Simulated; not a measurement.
# Pt2SiPYb, B3LYP: a self-consistent calculation at fixed positions

Program: an electronic-structure code (development build), plane waves with its own PAW datasets. The cell is a crystal's, with a point defect. It was generated, and needn't be a real material.

## Input

Lengths are in Å, energies in eV and positions fractional. Keys for the starting density, mixing and convergence are left out.

```yaml
crystal:
  lattice:
    - [-0.032674, 4.130941, -0.026572]
    - [4.146863, -0.032674, -0.030219]
    - [2.093416, 2.081071, -4.928512]
  atoms:
    - { symbol: Pt, position: [0.776317, 0.286834, 0.487015], spin: 0.0 }
    - { symbol: Pt, position: [0.25658, 0.725632, 0.516535], spin: 0.0 }
    - { symbol: Si, position: [0.439389, 0.406627, 0.257039], spin: 0.0 }
    - { symbol: P, position: [0.55604, 0.628652, 0.753152], spin: 0.0 }
    - { symbol: Yb, position: [0.017605, 0.961822, 0.066385], spin: 1.0 }
kpoints:
  mp_grid: { grid: [3, 3, 2], shift: [0, 0, 0] }
magnetization:
  spin_polarized: true
scf:
  occupations: { method: methfessel_paxton, width: 0.0215 }
hamiltonian:
  pseudopotentials: { kind: paw }
  xc: b3lyp
basis:
  ecutwfc: 420
```

## Result

The hybrid ran on the mesh above. Its free energy and density were then corrected to a 5×5×4 mesh, by adding the change that a BLYP run showed between the two meshes.

- Free energy: -40281.8335 eV per cell, -8056.3667 eV per atom (its zero depends on the PAW datasets)
- Valence electrons: 69
- k-points at the start of the run: 10
- Spin: collinear
- Total spin moment of the cell: about 0.1 μB

Electrons near each atom are the smooth valence density's integral over a sphere (radii in Å: Pt 1.40, Si 1.40, P 1.39, Yb 1.40). The spheres may overlap, only waves up to 11 Å⁻¹ are summed, and the values aren't ionic charges. The spin moments are the program's own, from other spheres that don't overlap.

| Atom | Electrons | Spin moment, μB |
|---|---|---|
| Pt 1 | 17.46 | 0.07 |
| Pt 2 | 17.56 | 0.05 |
| Si 3 | 4.10 | 0.02 |
| P 4 | 5.28 | 0.03 |
| Yb 5 | 22.24 | 0.05 |

Long-wave Fourier components of the smooth valence density, as its integral over the cell times exp(-iG·r), in electrons:

| h k l | d, Å | Re | Im |
|---|---|---|---|
| 0 0 1 | 4.899 | -10.8 | -7.09 |
| 0 1 1 | 3.839 | 18.1 | -3.65 |
| 1 0 1 | 3.824 | 15.4 | -10.3 |
| 0 1 0 | 3.798 | 9.70 | 5.55 |
| 1 0 0 | 3.788 | 15.9 | -1.98 |
| 1 -1 0 | 2.950 | -3.39 | -3.67 |
| 1 1 1 | 2.903 | -2.87 | -1.38 |
| 0 1 2 | 2.584 | 13.7 | -9.07 |
| 1 0 2 | 2.579 | 8.12 | -12.2 |
| 0 1 -1 | 2.547 | 18.1 | 9.26 |
| 1 0 -1 | 2.546 | 11.9 | 5.32 |
| 1 -1 -1 | 2.528 | 33.5 | -0.47 |
| 1 -1 1 | 2.526 | 27.6 | -11.1 |
| 1 1 2 | 2.519 | 28.3 | -11.8 |

This state isn't known to be the ground state.
